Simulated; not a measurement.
# Y2Ba2Mn4O10, PBE +U: a self-consistent calculation at fixed positions

Program: an electronic-structure code (development build), plane waves with its own PAW datasets. The cell is a known structure type with other elements put in, at an estimated volume. It was generated, and needn't be a real material.

## Input

Lengths are in Å, energies in eV and positions fractional. Keys for the starting density, mixing and convergence are left out.

```yaml
crystal:
  lattice:
    - [3.9555961, 0.0, 7.61402572]
    - [0.0, 3.94086719, 0.0]
    - [3.9555961, 0.0, -7.61402572]
  atoms:
    - { symbol: "Y", position: [0.25, 0.0, 0.75] }
    - { symbol: "Y", position: [0.75, 0.0, 0.25] }
    - { symbol: Ba, position: [0.0, 0.0, 0.0] }
    - { symbol: Ba, position: [0.5, 0.0, 0.5] }
    - { symbol: Mn, position: [0.38207, 0.5, 0.11793], spin: 4.5 }
    - { symbol: Mn, position: [0.88207, 0.5, 0.61793], spin: -4.5 }
    - { symbol: Mn, position: [0.11793, 0.5, 0.38207], spin: 4.5 }
    - { symbol: Mn, position: [0.61793, 0.5, 0.88207], spin: -4.5 }
    - { symbol: O, position: [0.25, 0.5, 0.25] }
    - { symbol: O, position: [0.75, 0.5, 0.75] }
    - { symbol: O, position: [0.407, 0.0, 0.093] }
    - { symbol: O, position: [0.907, 0.0, 0.593] }
    - { symbol: O, position: [0.093, 0.0, 0.407] }
    - { symbol: O, position: [0.593, 0.0, 0.907] }
    - { symbol: O, position: [0.15625, 0.5, 0.84375] }
    - { symbol: O, position: [0.65625, 0.5, 0.34375] }
    - { symbol: O, position: [0.34375, 0.5, 0.65625] }
    - { symbol: O, position: [0.84375, 0.5, 0.15625] }
kpoints:
  mp_grid: { grid: [3, 5, 3], shift: [0.0, 0.0, 0.0] }
magnetization:
  spin_polarized: true
scf:
  occupations: { method: gaussian, width: 0.1379 }
hamiltonian:
  pseudopotentials: { kind: paw }
  xc: pbe
  hubbard:
    projectors: all-electron-ortho-atomic
    sites: [{ species: Mn, l: d, u: 7.34, j: 0.78 }]
basis:
  ecutwfc: 420
```

## Result

- Free energy: -40875.9305 eV per cell, -2270.8850 eV per atom (its zero depends on the PAW datasets)
- Energy extrapolated to zero smearing: -40875.9214 eV per cell
- Valence electrons: 162
- k-points at the start of the run: 23 (the crystal's symmetry wasn't imposed)
- Spin: collinear
- Total spin moment of the cell: about 0.0 μB

Electrons near each atom are the smooth valence density's integral over a sphere (radii in Å: Y 1.40, Ba 1.40, Mn 1.40, O 0.95). The spheres may overlap, only waves up to 11 Å⁻¹ are summed, and the values aren't ionic charges. The spin moments are the program's own, from other spheres that don't overlap.

| Atom | Electrons | Spin moment, μB |
|---|---|---|
| Y 1 | 8.86 | 0.00 |
| Y 2 | 8.86 | 0.00 |
| Ba 3 | 7.39 | 0.00 |
| Ba 4 | 7.39 | 0.00 |
| Mn 5 | 14.76 | -3.82 |
| Mn 6 | 14.76 | -3.82 |
| Mn 7 | 14.76 | 3.82 |
| Mn 8 | 14.76 | 3.82 |
| O 9 | 5.72 | 0.00 |
| O 10 | 5.72 | 0.00 |
| O 11 | 5.72 | 0.06 |
| O 12 | 5.72 | 0.06 |
| O 13 | 5.72 | -0.06 |
| O 14 | 5.72 | -0.06 |
| O 15 | 5.71 | 0.06 |
| O 16 | 5.71 | 0.06 |
| O 17 | 5.71 | -0.06 |
| O 18 | 5.71 | -0.06 |

Long-wave Fourier components of the smooth valence density, as its integral over the cell times exp(-iG·r), in electrons:

| h k l | d, Å | Re | Im |
|---|---|---|---|
| 1 0 -1 | 7.614 | -13.7 | 0.00 |
| 1 0 1 | 3.956 | -33.4 | 0.00 |
| 0 1 0 | 3.941 | -33.4 | 0.00 |
| 2 0 -2 | 3.807 | -40.8 | 0.00 |
| 0 0 2 | 3.510 | -9.42 | 0.00 |
| 2 0 0 | 3.510 | -9.42 | 0.00 |
| 1 1 -1 | 3.500 | -9.75 | 0.00 |
| 1 -1 -1 | 3.500 | -9.75 | 0.00 |
| 1 1 1 | 2.792 | 28.9 | 0.00 |
| 1 -1 1 | 2.792 | 28.9 | 0.00 |
| 1 0 -3 | 2.743 | 44.7 | 0.00 |
| 3 0 -1 | 2.743 | 44.7 | 0.00 |
| 2 1 -2 | 2.738 | 45.1 | 0.00 |
| 2 -1 -2 | 2.738 | 45.1 | 0.00 |

This state isn't known to be the ground state.
